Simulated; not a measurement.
# Mn4Co4Si4, PBE: a self-consistent calculation at fixed positions

Program: an electronic-structure code (development build), plane waves with its own PAW datasets. The cell is a slab in vacuum. It was generated, and needn't be a real material.

## Input

Lengths are in Å, energies in eV and positions fractional. Keys for the starting density, mixing and convergence are left out.

```yaml
crystal:
  lattice:
    - [3.718135, 0.0, 0.0]
    - [-0.039155, 7.366059, 0.0]
    - [0.0, 0.0, 22.21581313]
  atoms:
    - { symbol: Mn, position: [0.180201, 0.175655, 0.61738965] }
    - { symbol: Mn, position: [0.732273, 0.677222, 0.47107982] }
    - { symbol: Mn, position: [0.242001, 0.323167, 0.48815732] }
    - { symbol: Mn, position: [0.679219, 0.819595, 0.6111555] }
    - { symbol: Co, position: [0.234361, 0.543487, 0.38261035] }
    - { symbol: Co, position: [0.726445, 0.056043, 0.44710951] }
    - { symbol: Co, position: [0.268665, 0.943406, 0.51421232] }
    - { symbol: Co, position: [0.698561, 0.435641, 0.57629711] }
    - { symbol: Si, position: [0.215096, 0.605443, 0.54775616] }
    - { symbol: Si, position: [0.709666, 0.123311, 0.5477011] }
    - { symbol: Si, position: [0.245054, 0.881049, 0.41104945] }
    - { symbol: Si, position: [0.72104, 0.372774, 0.41506331] }
kpoints:
  mp_grid: { grid: [5, 3, 1], shift: [0.0, 0.0, 0.0] }
magnetization:
  spin_polarized: false
scf:
  occupations: { method: fermi_dirac, width: 0.1471 }
  lower_state_search: "off"
hamiltonian:
  pseudopotentials: { kind: paw }
  xc: pbe
efield:
  axis: 3
  dipole_correction: true
basis:
  ecutwfc: 420
```

## Result

- Free energy: -38633.7977 eV per cell, -3219.4831 eV per atom (its zero depends on the PAW datasets)
- Energy extrapolated to zero smearing: -38632.7256 eV per cell
- Valence electrons: 144
- k-points at the start of the run: 8
- Spin: not polarised

Electrons near each atom are the smooth valence density's integral over a sphere (radii in Å: Mn 1.40, Co 1.39, Si 1.40). The spheres may overlap, only waves up to 11 Å⁻¹ are summed, and the values aren't ionic charges.

| Atom | Electrons |
|---|---|
| Mn 1 | 14.11 |
| Mn 2 | 14.27 |
| Mn 3 | 14.41 |
| Mn 4 | 13.92 |
| Co 5 | 16.40 |
| Co 6 | 16.87 |
| Co 7 | 16.87 |
| Co 8 | 16.65 |
| Si 9 | 3.49 |
| Si 10 | 3.79 |
| Si 11 | 3.27 |
| Si 12 | 3.44 |

Long-wave Fourier components of the smooth valence density, as the integral over the cell of the density times exp(-iG·r), in electrons:

| h k l | d, Å | Re | Im |
|---|---|---|---|
| 0 0 1 | 22.216 | -126 | 6.44 |
| 0 0 2 | 11.108 | 81.8 | -8.88 |
| 0 0 3 | 7.405 | -30.7 | 5.41 |
| 0 1 0 | 7.366 | -0.35 | -2.17 |
| 0 1 1 | 6.992 | 3.63 | 11.5 |
| 0 1 -1 | 6.992 | -6.60 | -7.11 |
| 0 1 2 | 6.139 | -1.41 | -13.3 |
| 0 1 -2 | 6.139 | 13.6 | 9.13 |
| 0 0 4 | 5.554 | -6.22 | 2.94 |
| 0 1 3 | 5.222 | -5.15 | 4.87 |
| 0 1 -3 | 5.222 | -17.4 | -1.71 |
| 0 0 5 | 4.443 | 18.4 | -13.1 |
| 0 1 4 | 4.435 | 12.5 | 9.81 |
| 0 1 -4 | 4.435 | 16.4 | -10.8 |

This state isn't known to be the ground state. Spin polarisation was switched off, and a magnetic state may lie much lower.
